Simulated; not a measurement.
# O10Na5Tl5, PBE: a self-consistent calculation at fixed positions

Program: an electronic-structure code (development build), plane waves with its own PAW datasets. The cell is a slab in vacuum. It was generated, and needn't be a real material.

## Input

Lengths are in Å, energies in eV and positions fractional. Keys for the starting density, mixing and convergence are left out.

```yaml
crystal:
  lattice:
    - [3.336618, 0.0, 0.0]
    - [-1.232223, 5.31367, 0.0]
    - [0.0, 0.0, 23.498529]
  atoms:
    - { symbol: O, position: [0.646303, 0.685653, 0.107621] }
    - { symbol: O, position: [0.112492, 0.597897, 0.229997] }
    - { symbol: O, position: [0.556825, 0.54784, 0.35459] }
    - { symbol: O, position: [0.023108, 0.472275, 0.478643] }
    - { symbol: O, position: [0.470171, 0.39947, 0.602758] }
    - { symbol: O, position: [0.939763, 0.228369, 0.046423] }
    - { symbol: O, position: [0.375091, 0.150877, 0.171346] }
    - { symbol: O, position: [0.843133, 0.085527, 0.29359] }
    - { symbol: O, position: [0.289695, 0.000228, 0.417159] }
    - { symbol: O, position: [0.747763, 0.942661, 0.538733] }
    - { symbol: Na, position: [0.551529, 0.488087, 0.018982] }
    - { symbol: Na, position: [0.004809, 0.411895, 0.140218] }
    - { symbol: Na, position: [0.462462, 0.346992, 0.262955] }
    - { symbol: Na, position: [0.92753, 0.279449, 0.386721] }
    - { symbol: Na, position: [0.378719, 0.208271, 0.512802] }
    - { symbol: Tl, position: [0.29654, 0.953672, 0.075176] }
    - { symbol: Tl, position: [0.736319, 0.881622, 0.201342] }
    - { symbol: Tl, position: [0.20955, 0.799868, 0.326659] }
    - { symbol: Tl, position: [0.647744, 0.732339, 0.451726] }
    - { symbol: Tl, position: [0.115687, 0.673812, 0.572811] }
kpoints:
  mp_grid: { grid: [6, 4, 1], shift: [0.5, 0.0, 0.0] }
magnetization:
  spin_polarized: false
scf:
  occupations: { method: fermi_dirac }
  lower_state_search: "off"
hamiltonian:
  pseudopotentials: { kind: paw }
  xc: pbe
basis:
  ecutwfc: 420
```

## Result

- Free energy: -70319.4112 eV per cell, -3515.9706 eV per atom (its zero depends on the PAW datasets)
- Energy extrapolated to zero smearing: -70319.3451 eV per cell
- Valence electrons: 170
- k-points at the start of the run: 12
- Spin: not polarised

Electrons near each atom are the smooth valence density's integral over a sphere (radii in Å: O 0.95, Na 1.40, Tl 1.40). The spheres may overlap, only waves up to 11 Å⁻¹ are summed, and the values aren't ionic charges.

| Atom | Electrons |
|---|---|
| O 1 | 5.56 |
| O 2 | 5.56 |
| O 3 | 5.61 |
| O 4 | 5.59 |
| O 5 | 5.40 |
| O 6 | 5.54 |
| O 7 | 5.57 |
| O 8 | 5.55 |
| O 9 | 5.56 |
| O 10 | 5.53 |
| Na 11 | 8.42 |
| Na 12 | 8.60 |
| Na 13 | 8.64 |
| Na 14 | 8.54 |
| Na 15 | 8.59 |
| Tl 16 | 11.27 |
| Tl 17 | 11.26 |
| Tl 18 | 11.32 |
| Tl 19 | 11.33 |
| Tl 20 | 11.20 |

Long-wave Fourier components of the smooth valence density, as its integral over the cell times exp(-iG·r), in electrons:

| h k l | d, Å | Re | Im |
|---|---|---|---|
| 0 0 1 | 23.498 | -29.3 | -75.5 |
| 0 0 2 | 11.749 | 22.0 | -20.3 |
| 0 0 3 | 7.833 | -11.3 | -5.65 |
| 0 0 4 | 5.875 | 2.80 | -21.3 |
| 0 1 0 | 5.314 | -6.35 | 6.55 |
| 0 1 1 | 5.183 | 5.26 | -13.6 |
| 0 1 -1 | 5.183 | 1.18 | -2.98 |
| 0 1 2 | 4.842 | -4.93 | 2.23 |
| 0 1 -2 | 4.842 | -4.65 | -2.46 |
| 0 0 5 | 4.700 | 4.33 | -2.04 |
| 0 1 3 | 4.397 | -8.69 | -9.02 |
| 0 1 -3 | 4.397 | -4.67 | 2.44 |
| 0 1 4 | 3.941 | 2.32 | -5.33 |
| 0 1 -4 | 3.941 | -0.86 | -4.35 |

This state isn't known to be the ground state.
